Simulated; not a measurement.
# Ca2C2O6, r2SCAN: a self-consistent calculation at fixed positions

Program: an electronic-structure code (development build), plane waves with its own PAW datasets. The cell matches entry 9014216 of the Crystallography Open Database, at 0.990 times its volume per atom.

## Input

Lengths are in Å, energies in eV and positions fractional. Keys for the starting density, mixing and convergence are left out.

```yaml
crystal:
  lattice:
    - [2.47960009, 1.43159917, 5.79102905]
    - [-2.47960009, 1.43159917, 5.79102905]
    - [0.0, -2.86319835, 5.79102905]
  atoms:
    - { symbol: Ca, position: [0.0, 0.0, 0.0] }
    - { symbol: Ca, position: [0.5, 0.5, 0.5] }
    - { symbol: C, position: [0.25, 0.25, 0.25] }
    - { symbol: C, position: [0.75, 0.75, 0.75] }
    - { symbol: O, position: [0.4997, 0.0003, 0.25] }
    - { symbol: O, position: [0.25, 0.4997, 0.0003] }
    - { symbol: O, position: [0.0003, 0.25, 0.4997] }
    - { symbol: O, position: [0.5003, 0.9997, 0.75] }
    - { symbol: O, position: [0.75, 0.5003, 0.9997] }
    - { symbol: O, position: [0.9997, 0.75, 0.5003] }
kpoints:
  mp_grid: { grid: [4, 4, 4], shift: [0.5, 0.5, 0.5] }
magnetization:
  spin_polarized: false
scf:
  occupations: { method: fermi_dirac }
  lower_state_search: "off"
hamiltonian:
  pseudopotentials: { kind: paw }
  xc: r2scan
basis:
  ecutwfc: 500
```

## Result

- Free energy: -7566.3696 eV per cell, -756.6370 eV per atom (its zero depends on the PAW datasets)
- Energy extrapolated to zero smearing: -7566.3696 eV per cell
- Valence electrons: 64
- k-points at the start of the run: 10
- Spin: not polarised

Electrons near each atom are the smooth valence density's integral over a sphere (radii in Å: Ca 1.40, C 1.06, O 0.95). The spheres may overlap, only waves up to 11 Å⁻¹ are summed, and the values aren't ionic charges.

| Atom | Electrons |
|---|---|
| Ca 1 | 8.47 |
| Ca 2 | 8.47 |
| C 3 | 6.58 |
| C 4 | 6.58 |
| O 5 | 6.09 |
| O 6 | 6.09 |
| O 7 | 6.09 |
| O 8 | 6.09 |
| O 9 | 6.09 |
| O 10 | 6.09 |

Long-wave Fourier components of the smooth valence density, as its integral over the cell times exp(-iG·r), in electrons:

| h k l | d, Å | Re | Im |
|---|---|---|---|
| 0 1 1 | 3.850 | -1.82 | 0.00 |
| 1 0 1 | 3.850 | -1.82 | 0.00 |
| 1 1 0 | 3.850 | -1.82 | 0.00 |
| 1 1 2 | 3.054 | 24.6 | 0.00 |
| 2 1 1 | 3.054 | 24.6 | 0.00 |
| 1 2 1 | 3.054 | 24.6 | 0.00 |
| 2 2 2 | 2.896 | -19.7 | 0.00 |
| 0 1 -1 | 2.480 | 4.62 | 0.00 |
| 1 0 -1 | 2.480 | 4.62 | 0.00 |
| 1 -1 0 | 2.480 | 4.62 | 0.00 |
| 1 0 2 | 2.279 | 14.4 | 0.00 |
| 2 0 1 | 2.279 | -14.4 | 0.00 |
| 2 1 0 | 2.279 | 14.4 | 0.00 |
| 0 1 2 | 2.279 | -14.4 | 0.00 |

This state isn't known to be the ground state.
